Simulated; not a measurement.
# Cs2YCl6Na, r2SCAN: a self-consistent calculation at fixed positions

Program: an electronic-structure code (development build), plane waves with its own PAW datasets. The cell matches entry 4344487 of the Crystallography Open Database, at 0.988 times its volume per atom.

## Input

Lengths are in Å, energies in eV and positions fractional. Keys for the starting density, mixing and convergence are left out.

```yaml
crystal:
  lattice:
    - [0.0, 5.348667, 5.348667]
    - [5.348667, 0.0, 5.348667]
    - [5.348667, 5.348667, 0.0]
  atoms:
    - { symbol: Cs, position: [0.25, 0.25, 0.25] }
    - { symbol: Cs, position: [0.75, 0.75, 0.75] }
    - { symbol: "Y", position: [0.0, 0.0, 0.0] }
    - { symbol: Cl, position: [0.7561, 0.2439, 0.2439] }
    - { symbol: Cl, position: [0.2439, 0.7561, 0.2439] }
    - { symbol: Cl, position: [0.2439, 0.7561, 0.7561] }
    - { symbol: Cl, position: [0.7561, 0.2439, 0.7561] }
    - { symbol: Cl, position: [0.2439, 0.2439, 0.7561] }
    - { symbol: Cl, position: [0.7561, 0.7561, 0.2439] }
    - { symbol: Na, position: [0.5, 0.5, 0.5] }
kpoints:
  mp_grid: { grid: [3, 3, 3], shift: [0.0, 0.0, 0.0] }
magnetization:
  spin_polarized: false
scf:
  occupations: { method: fermi_dirac, width: 0.1458 }
  lower_state_search: "off"
hamiltonian:
  pseudopotentials: { kind: paw }
  xc: r2scan
basis:
  ecutwfc: 500
```

## Result

- Free energy: -23246.0676 eV per cell, -2324.6068 eV per atom (its zero depends on the PAW datasets)
- Energy extrapolated to zero smearing: -23246.0676 eV per cell
- Valence electrons: 80
- k-points at the start of the run: 4
- Spin: not polarised

Electrons near each atom are the smooth valence density's integral over a sphere (radii in Å: Cs 1.40, Y 1.40, Cl 1.28, Na 1.40). The spheres may overlap, only waves up to 11 Å⁻¹ are summed, and the values aren't ionic charges.

| Atom | Electrons |
|---|---|
| Cs 1 | 6.67 |
| Cs 2 | 6.67 |
| Y 3 | 8.83 |
| Cl 4 | 6.27 |
| Cl 5 | 6.27 |
| Cl 6 | 6.27 |
| Cl 7 | 6.27 |
| Cl 8 | 6.27 |
| Cl 9 | 6.27 |
| Na 10 | 8.28 |

Long-wave Fourier components of the smooth valence density, as its integral over the cell times exp(-iG·r), in electrons:

| h k l | d, Å | Re | Im |
|---|---|---|---|
| 0 0 1 | 6.176 | 2.00 | 0.00 |
| 0 1 0 | 6.176 | 2.00 | 0.00 |
| 1 0 0 | 6.176 | 2.00 | 0.00 |
| 1 1 1 | 6.176 | 2.00 | 0.00 |
| 0 1 1 | 5.349 | 15.4 | 0.00 |
| 1 0 1 | 5.349 | 15.4 | 0.00 |
| 1 1 0 | 5.349 | 15.4 | 0.00 |
| 0 1 -1 | 3.782 | 13.1 | 0.00 |
| 1 0 -1 | 3.782 | 13.1 | 0.00 |
| 1 1 2 | 3.782 | 13.1 | 0.00 |
| 1 2 1 | 3.782 | 13.1 | 0.00 |
| 1 -1 0 | 3.782 | 13.1 | 0.00 |
| 2 1 1 | 3.782 | 13.1 | 0.00 |
| 0 1 2 | 3.225 | -1.53 | 0.00 |

This state isn't known to be the ground state.
